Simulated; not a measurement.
# Rh4Sr2B4, a composed functional: a self-consistent calculation at fixed positions

Program: an electronic-structure code (development build), plane waves with its own PAW datasets. The cell is strained, with displaced atoms. It was generated, and needn't be a real material.

## Input

Lengths are in Å, energies in eV and positions fractional. Keys for the starting density, mixing and convergence are left out.

```yaml
crystal:
  lattice:
    - [0.020135, 4.680668, 2.958786]
    - [0.057964, -4.770187, 3.099275]
    - [5.233384, 0.023283, -2.959447]
  atoms:
    - { symbol: Rh, position: [0.378764, 0.37262, 0.721814] }
    - { symbol: Rh, position: [0.658223, 0.636359, 0.296381] }
    - { symbol: Rh, position: [0.362788, 0.864443, 0.762828] }
    - { symbol: Rh, position: [0.118561, 0.614996, 0.262118] }
    - { symbol: Sr, position: [0.013159, 0.992208, 0.996782] }
    - { symbol: Sr, position: [0.73792, 0.245514, 0.503962] }
    - { symbol: B, position: [0.337688, 0.686429, 0.004251] }
    - { symbol: B, position: [0.674128, 0.327464, 0.002803] }
    - { symbol: B, position: [0.41647, 0.572363, 0.484161] }
    - { symbol: B, position: [0.09141, 0.933776, 0.508861] }
kpoints:
  mp_grid: { grid: [4, 4, 4], shift: [0.0, 0.0, 0.0] }
magnetization:
  spin_polarized: false
scf:
  occupations: { method: fermi_dirac, width: 0.0296 }
  lower_state_search: "off"
hamiltonian:
  pseudopotentials: { kind: paw }
  xc: { exchange: { pbe: 0.52, rpw86: 0.48 }, correlation: pbesol }
basis:
  ecutwfc: 420
```

## Result

- Free energy: -33503.9371 eV per cell, -3350.3937 eV per atom (its zero depends on the PAW datasets)
- Energy extrapolated to zero smearing: -33503.9331 eV per cell
- Valence electrons: 100
- k-points at the start of the run: 36
- Spin: not polarised

Electrons near each atom are the smooth valence density's integral over a sphere (radii in Å: Rh 1.40, Sr 1.40, B 1.15). The spheres may overlap, only waves up to 11 Å⁻¹ are summed, and the values aren't ionic charges.

| Atom | Electrons |
|---|---|
| Rh 1 | 16.64 |
| Rh 2 | 16.74 |
| Rh 3 | 16.75 |
| Rh 4 | 16.77 |
| Sr 5 | 8.12 |
| Sr 6 | 8.15 |
| B 7 | 2.88 |
| B 8 | 2.85 |
| B 9 | 3.33 |
| B 10 | 3.14 |

Long-wave Fourier components of the smooth valence density, as its integral over the cell times exp(-iG·r), in electrons:

| h k l | d, Å | Re | Im |
|---|---|---|---|
| 0 0 1 | 5.271 | -6.66 | 0.51 |
| 1 -1 0 | 4.724 | -0.28 | -3.58 |
| 0 1 0 | 4.689 | -14.8 | 15.6 |
| 0 1 -1 | 4.593 | -8.13 | -14.8 |
| 1 0 0 | 4.571 | -12.2 | -13.7 |
| 1 0 -1 | 4.510 | -13.6 | 14.3 |
| 1 -1 -1 | 3.531 | 1.77 | -0.34 |
| 1 -1 1 | 3.505 | 0.86 | 0.48 |
| 1 1 -1 | 3.027 | 0.24 | -7.04 |
| 0 1 1 | 2.942 | 22.0 | 17.3 |
| 1 0 1 | 2.905 | 21.5 | -20.9 |
| 0 1 -2 | 2.871 | 26.2 | -15.6 |
| 1 0 -2 | 2.857 | 18.1 | 17.3 |
| 1 -2 0 | 2.745 | -6.63 | 7.48 |

This state isn't known to be the ground state.
